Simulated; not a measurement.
# Ru2Be2Si2, PBE: a self-consistent calculation at fixed positions

Program: an electronic-structure code (development build), plane waves with its own PAW datasets. The cell is a known structure type with other elements put in, at an estimated volume. It was generated, and needn't be a real material.

## Input

Lengths are in Å, energies in eV and positions fractional. Keys for the starting density, mixing and convergence are left out.

```yaml
crystal:
  lattice:
    - [3.558673, 0.0, 0.0]
    - [0.0, 3.558673, 0.0]
    - [0.0, 0.0, 5.84057]
  atoms:
    - { symbol: Ru, position: [0.75, 0.25, 0.0] }
    - { symbol: Ru, position: [0.25, 0.75, 0.0] }
    - { symbol: Be, position: [0.25, 0.25, 0.676] }
    - { symbol: Be, position: [0.75, 0.75, 0.324] }
    - { symbol: Si, position: [0.25, 0.25, 0.173] }
    - { symbol: Si, position: [0.75, 0.75, 0.827] }
kpoints:
  mp_grid: { grid: [5, 5, 3], shift: [0.5, 0.5, 0.0] }
magnetization:
  spin_polarized: false
scf:
  occupations: { method: fermi_dirac, width: 0.0419 }
  lower_state_search: "off"
hamiltonian:
  pseudopotentials: { kind: paw }
  xc: pbe
basis:
  ecutwfc: 420
```

## Result

- Free energy: -13206.0993 eV per cell, -2201.0166 eV per atom (its zero depends on the PAW datasets)
- Energy extrapolated to zero smearing: -13206.0895 eV per cell
- Valence electrons: 44
- k-points at the start of the run: 12
- Spin: not polarised

Electrons near each atom are the smooth valence density's integral over a sphere (radii in Å: Ru 1.40, Be 1.31, Si 1.40). The spheres may overlap, only waves up to 11 Å⁻¹ are summed, and the values aren't ionic charges.

| Atom | Electrons |
|---|---|
| Ru 1 | 17.00 |
| Ru 2 | 17.00 |
| Be 3 | 1.61 |
| Be 4 | 1.61 |
| Si 5 | 6.02 |
| Si 6 | 6.02 |

Long-wave Fourier components of the smooth valence density, as its integral over the cell times exp(-iG·r), in electrons:

| h k l | d, Å | Re | Im |
|---|---|---|---|
| 0 0 1 | 5.841 | 29.3 | 0.00 |
| 0 1 1 | 3.039 | -1.14 | 0.00 |
| 0 1 -1 | 3.039 | 1.14 | 0.00 |
| 1 0 1 | 3.039 | -1.14 | 0.00 |
| 1 0 -1 | 3.039 | 1.14 | 0.00 |
| 0 0 2 | 2.920 | 17.4 | 0.00 |
| 1 1 0 | 2.516 | 14.7 | 0.00 |
| 1 -1 0 | 2.516 | -14.7 | 0.00 |
| 1 1 1 | 2.311 | 14.2 | 0.00 |
| 1 1 -1 | 2.311 | 14.2 | 0.00 |
| 1 -1 1 | 2.311 | -14.2 | 0.00 |
| 1 -1 -1 | 2.311 | -14.2 | 0.00 |
| 0 1 2 | 2.257 | -0.81 | 0.00 |
| 0 1 -2 | 2.257 | 0.81 | 0.00 |

This state isn't known to be the ground state.
